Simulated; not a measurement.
# F8Zn2Sr2, r2SCAN: a self-consistent calculation at fixed positions

Program: an electronic-structure code (development build), plane waves with its own PAW datasets. The cell matches entry 1529059 of the Crystallography Open Database, at 1.034 times its volume per atom.

## Input

Lengths are in Å, energies in eV and positions fractional. Keys for the starting density, mixing and convergence are left out.

```yaml
crystal:
  lattice:
    - [0.0, 5.508586, 0.0]
    - [5.508586, 0.0, 0.0]
    - [2.754293, 2.754293, -5.893317]
  atoms:
    - { symbol: F, position: [0.227, 0.322, 0.836] }
    - { symbol: F, position: [0.072, 0.187, 0.336] }
    - { symbol: F, position: [0.937, 0.842, 0.836] }
    - { symbol: F, position: [0.592, 0.477, 0.336] }
    - { symbol: F, position: [0.523, 0.928, 0.664] }
    - { symbol: F, position: [0.678, 0.063, 0.164] }
    - { symbol: F, position: [0.813, 0.408, 0.664] }
    - { symbol: F, position: [0.158, 0.773, 0.164] }
    - { symbol: Zn, position: [0.0, 0.0, 0.0] }
    - { symbol: Zn, position: [0.75, 0.25, 0.5] }
    - { symbol: Sr, position: [0.5, 0.5, 0.0] }
    - { symbol: Sr, position: [0.25, 0.75, 0.5] }
kpoints:
  mp_grid: { grid: [4, 4, 3], shift: [0.0, 0.0, 0.0] }
magnetization:
  spin_polarized: false
scf:
  occupations: { method: fermi_dirac }
  lower_state_search: "off"
hamiltonian:
  pseudopotentials: { kind: paw }
  xc: r2scan
basis:
  ecutwfc: 500
```

## Result

- Free energy: -20256.3369 eV per cell, -1688.0281 eV per atom (its zero depends on the PAW datasets)
- Energy extrapolated to zero smearing: -20256.3369 eV per cell
- Valence electrons: 100
- k-points at the start of the run: 26
- Spin: not polarised

Electrons near each atom are the smooth valence density's integral over a sphere (radii in Å: F 0.96, Zn 1.40, Sr 1.40). The spheres may overlap, only waves up to 11 Å⁻¹ are summed, and the values aren't ionic charges.

| Atom | Electrons |
|---|---|
| F 1 | 6.77 |
| F 2 | 6.77 |
| F 3 | 6.77 |
| F 4 | 6.77 |
| F 5 | 6.77 |
| F 6 | 6.77 |
| F 7 | 6.77 |
| F 8 | 6.77 |
| Zn 9 | 12.61 |
| Zn 10 | 12.61 |
| Sr 11 | 7.94 |
| Sr 12 | 7.94 |

Long-wave Fourier components of the smooth valence density, as its integral over the cell times exp(-iG·r), in electrons:

| h k l | d, Å | Re | Im |
|---|---|---|---|
| 0 1 0 | 4.990 | 7.25 | -7.25 |
| 0 1 1 | 4.990 | 7.25 | 7.25 |
| 1 0 0 | 4.990 | 7.25 | 7.25 |
| 1 0 1 | 4.990 | 7.25 | -7.25 |
| 1 1 0 | 3.249 | 28.5 | 0.00 |
| 1 1 2 | 3.249 | 28.5 | 0.00 |
| 1 -1 1 | 3.249 | 28.5 | 0.00 |
| 1 -1 -1 | 3.249 | 28.5 | 0.00 |
| 0 1 2 | 3.199 | 10.1 | -10.1 |
| 0 1 -1 | 3.199 | 10.1 | 10.1 |
| 1 0 2 | 3.199 | 10.1 | 10.1 |
| 1 0 -1 | 3.199 | 10.1 | -10.1 |
| 0 0 2 | 2.947 | 5.02 | 0.00 |
| 0 2 1 | 2.754 | -1.77 | 0.00 |

This state isn't known to be the ground state.
